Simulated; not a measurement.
# Co2N4C2, PBEsol +U: a self-consistent calculation at fixed positions

Program: an electronic-structure code (development build), plane waves with its own PAW datasets. The cell is a slab in vacuum. It was generated, and needn't be a real material.

## Input

Lengths are in Å, energies in eV and positions fractional. Keys for the starting density, mixing and convergence are left out.

```yaml
crystal:
  lattice:
    - [3.460502, 0.0, 0.0]
    - [1.598532, -2.704091, 0.0]
    - [0.0, 0.0, 25.2399854]
  atoms:
    - { symbol: Co, position: [0.993074, 0.942571, 0.52461721], spin: 3.0 }
    - { symbol: Co, position: [0.018399, 0.990686, 0.33676723], spin: -3.0 }
    - { symbol: "N", position: [0.657376, 0.687271, 0.47720344], spin: 0.0 }
    - { symbol: "N", position: [0.264667, 0.309041, 0.66323277], spin: 0.0 }
    - { symbol: "N", position: [0.650976, 0.67208, 0.38467889], spin: 0.0 }
    - { symbol: "N", position: [0.264446, 0.318444, 0.56489881], spin: 0.0 }
    - { symbol: C, position: [0.626779, 0.651036, 0.43038401], spin: 0.0 }
    - { symbol: C, position: [0.215701, 0.367054, 0.61200765], spin: 0.0 }
kpoints:
  mp_grid: { grid: [6, 7, 1], shift: [0.0, 0.0, 0.0] }
magnetization:
  spin_polarized: true
scf:
  occupations: { method: fermi_dirac }
hamiltonian:
  pseudopotentials: { kind: paw }
  xc: pbesol
  hubbard: { projectors: atomic, sites: [{ species: Co, l: d, u_eff: 1.1 }] }
efield:
  axis: 3
  dipole_correction: true
  amplitude: -0.208
basis:
  ecutwfc: 420
```

## Result

- Free energy: -12184.6272 eV per cell, -1523.0784 eV per atom (its zero depends on the PAW datasets)
- Energy extrapolated to zero smearing: -12184.5826 eV per cell
- Valence electrons: 62
- k-points at the start of the run: 22
- Spin: collinear
- Total spin moment of the cell: about -0.3 μB

Electrons near each atom are the smooth valence density's integral over a sphere (radii in Å: Co 1.39, N 1.02, C 1.06). The spheres may overlap, only waves up to 11 Å⁻¹ are summed, and the values aren't ionic charges. The spin moments are the program's own, from other spheres that don't overlap.

| Atom | Electrons | Spin moment, μB |
|---|---|---|
| Co 1 | 16.45 | 2.05 |
| Co 2 | 15.93 | -2.07 |
| N 3 | 5.37 | 0.02 |
| N 4 | 4.80 | -0.18 |
| N 5 | 5.44 | -0.02 |
| N 6 | 5.39 | -0.03 |
| C 7 | 5.58 | 0.01 |
| C 8 | 5.10 | 0.02 |

Long-wave Fourier components of the smooth valence density, as the integral over the cell of the density times exp(-iG·r), in electrons:

| h k l | d, Å | Re | Im |
|---|---|---|---|
| 0 0 1 | 25.240 | -47.8 | -8.70 |
| 0 0 2 | 12.620 | 17.6 | 7.20 |
| 0 0 3 | 8.413 | 4.13 | 4.55 |
| 0 0 4 | 6.310 | -3.49 | -16.8 |
| 0 0 5 | 5.048 | -11.3 | 19.6 |
| 0 0 6 | 4.207 | 21.0 | -12.3 |
| 0 0 7 | 3.606 | -15.0 | 3.04 |
| 0 0 8 | 3.155 | -0.57 | -0.59 |
| 1 0 0 | 2.979 | 19.2 | -2.48 |
| 1 0 1 | 2.958 | -6.87 | -6.14 |
| 1 0 -1 | 2.958 | -20.8 | 6.78 |
| 1 0 2 | 2.899 | -7.22 | 7.53 |
| 1 0 -2 | 2.899 | 13.5 | 0.42 |
| 1 1 0 | 2.850 | 12.2 | 0.47 |

This state isn't known to be the ground state.
